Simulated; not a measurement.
# Ca2Mo2O8, PBE with spin-orbit coupling: a self-consistent calculation at fixed positions

Program: an electronic-structure code (development build), plane waves with its own PAW datasets. The cell matches entry 8100225 of the Crystallography Open Database, at 1.000 times its volume per atom.

## Input

Lengths are in Å, energies in eV and positions fractional. Keys for the starting density, mixing and convergence are left out.

```yaml
crystal:
  lattice:
    - [-2.55976, 5.38415, 2.55384]
    - [2.47444, -5.38415, 2.55384]
    - [2.55976, 5.38415, -2.55384]
  atoms:
    - { symbol: Ca, position: [0.6117, 0.25, 0.8617] }
    - { symbol: Ca, position: [0.3883, 0.75, 0.1383] }
    - { symbol: Mo, position: [0.1216, 0.25, 0.3716] }
    - { symbol: Mo, position: [0.8784, 0.75, 0.6284] }
    - { symbol: O, position: [0.1755, 0.118, 0.8695] }
    - { symbol: O, position: [0.7515, 0.382, 0.5575] }
    - { symbol: O, position: [0.8245, 0.882, 0.1305] }
    - { symbol: O, position: [0.2485, 0.618, 0.4425] }
    - { symbol: O, position: [0.0418, 0.324, 0.7178] }
    - { symbol: O, position: [0.3938, 0.176, 0.2178] }
    - { symbol: O, position: [0.9582, 0.676, 0.2822] }
    - { symbol: O, position: [0.6062, 0.824, 0.7822] }
kpoints:
  mp_grid: { grid: [4, 5, 4], shift: [0.0, 0.5, 0.0] }
magnetization:
  noncollinear: true
  spin_orbit: true
scf:
  occupations: { method: methfessel_paxton, width: 0.1502 }
hamiltonian:
  pseudopotentials: { kind: paw_fr }
  xc: pbe
basis:
  ecutwfc: 420
```

## Result

- Free energy: -18094.0108 eV per cell, -1507.8342 eV per atom (its zero depends on the PAW datasets)
- Energy extrapolated to zero smearing: -18094.0108 eV per cell
- Valence electrons: 96
- k-points at the start of the run: 42
- Spin: spinor wavefunctions, with every site's spin moment under 0.01 μB

Electrons near each atom are the smooth valence density's integral over a sphere (radii in Å: Ca 1.40, Mo 1.40, O 0.95). The spheres may overlap, only waves up to 11 Å⁻¹ are summed, and the values aren't ionic charges.

| Atom | Electrons |
|---|---|
| Ca 1 | 8.65 |
| Ca 2 | 8.65 |
| Mo 3 | 15.12 |
| Mo 4 | 15.12 |
| O 5 | 6.02 |
| O 6 | 6.02 |
| O 7 | 6.02 |
| O 8 | 6.02 |
| O 9 | 5.71 |
| O 10 | 5.71 |
| O 11 | 5.71 |
| O 12 | 5.71 |

Long-wave Fourier components of the smooth valence density, as the integral over the cell of the density times exp(-iG·r), in electrons:

| h k l | d, Å | Re | Im |
|---|---|---|---|
| 1 -1 1 | 5.384 | 2.74 | 0.00 |
| 1 0 0 | 4.615 | 10.4 | 0.00 |
| 0 1 -1 | 4.615 | 10.4 | 0.00 |
| 0 0 1 | 4.560 | -7.27 | 0.00 |
| 1 -1 0 | 4.560 | 7.27 | 0.00 |
| 0 1 -2 | 3.002 | -27.3 | 0.00 |
| 2 -1 0 | 3.002 | 27.3 | 0.00 |
| 1 0 1 | 2.967 | -26.9 | 0.00 |
| 1 -2 1 | 2.967 | 26.9 | 0.00 |
| 2 -1 1 | 2.937 | -5.39 | 0.00 |
| 1 -2 2 | 2.937 | -5.39 | 0.00 |
| 1 -1 2 | 2.922 | -7.74 | 0.00 |
| 2 -2 1 | 2.922 | 7.74 | 0.00 |
| 2 -2 2 | 2.692 | -1.50 | 0.00 |

This state isn't known to be the ground state.
